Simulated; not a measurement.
# ITe4SnRb2, revPBE: a self-consistent calculation at fixed positions

Program: an electronic-structure code (development build), plane waves with its own PAW datasets. The cell is a known structure type with other elements put in, then strained and with its atoms displaced. It was generated, and needn't be a real material.

## Input

Lengths are in Å, energies in eV and positions fractional. Keys for the starting density, mixing and convergence are left out.

```yaml
crystal:
  lattice:
    - [-4.469924, 4.471685, 3.574023]
    - [4.457598, -4.841185, 3.999833]
    - [4.296976, 4.668237, -4.014528]
  atoms:
    - { symbol: I, position: [0.033851, 0.016076, 0.012845] }
    - { symbol: Te, position: [0.433228, 0.431876, 0.340512] }
    - { symbol: Te, position: [0.56369, 0.90716, 0.989196] }
    - { symbol: Te, position: [0.082889, 0.086092, 0.662925] }
    - { symbol: Te, position: [0.903701, 0.552481, 0.993871] }
    - { symbol: Sn, position: [0.505841, 0.502466, 0.993416] }
    - { symbol: Rb, position: [0.000234, 0.500477, 0.505001] }
    - { symbol: Rb, position: [0.483682, 0.980068, 0.488293] }
kpoints:
  mp_grid: { grid: [3, 3, 3], shift: [0.0, 0.5, 0.0] }
magnetization:
  spin_polarized: false
scf:
  occupations: { method: gaussian, width: 0.0112 }
  lower_state_search: "off"
hamiltonian:
  pseudopotentials: { kind: paw }
  xc: revpbe
basis:
  ecutwfc: 420
```

## Result

- Free energy: -48040.5585 eV per cell, -6005.0698 eV per atom (its zero depends on the PAW datasets)
- Energy extrapolated to zero smearing: -48040.5581 eV per cell
- Valence electrons: 113
- k-points at the start of the run: 14
- Spin: not polarised

Electrons near each atom are the smooth valence density's integral over a sphere (radii in Å: I 1.40, Te 1.40, Sn 1.40, Rb 1.40). The spheres may overlap, only waves up to 11 Å⁻¹ are summed, and the values aren't ionic charges.

| Atom | Electrons |
|---|---|
| I 1 | 15.09 |
| Te 2 | 14.11 |
| Te 3 | 14.07 |
| Te 4 | 14.13 |
| Te 5 | 14.14 |
| Sn 6 | 12.23 |
| Rb 7 | 7.47 |
| Rb 8 | 7.47 |

Long-wave Fourier components of the smooth valence density, as its integral over the cell times exp(-iG·r), in electrons:

| h k l | d, Å | Re | Im |
|---|---|---|---|
| 1 -1 0 | 6.434 | 24.1 | -1.22 |
| 0 0 1 | 6.189 | 25.4 | 0.68 |
| 0 1 -1 | 6.108 | 1.17 | -1.85 |
| 1 0 -1 | 5.732 | 1.33 | -1.48 |
| 0 1 0 | 5.698 | 0.36 | -1.14 |
| 1 0 0 | 5.552 | 0.53 | -2.56 |
| 1 -1 1 | 4.551 | 7.64 | -2.57 |
| 1 -1 -1 | 4.375 | 8.84 | -0.60 |
| 1 1 -1 | 3.774 | -12.5 | -4.51 |
| 1 -2 1 | 3.740 | 3.74 | 31.1 |
| 0 1 -2 | 3.651 | 2.87 | 32.1 |
| 1 -2 0 | 3.593 | 4.86 | 32.2 |
| 1 0 -2 | 3.521 | 2.93 | 33.1 |
| 2 -1 -1 | 3.484 | 1.96 | -34.0 |

This state isn't known to be the ground state.
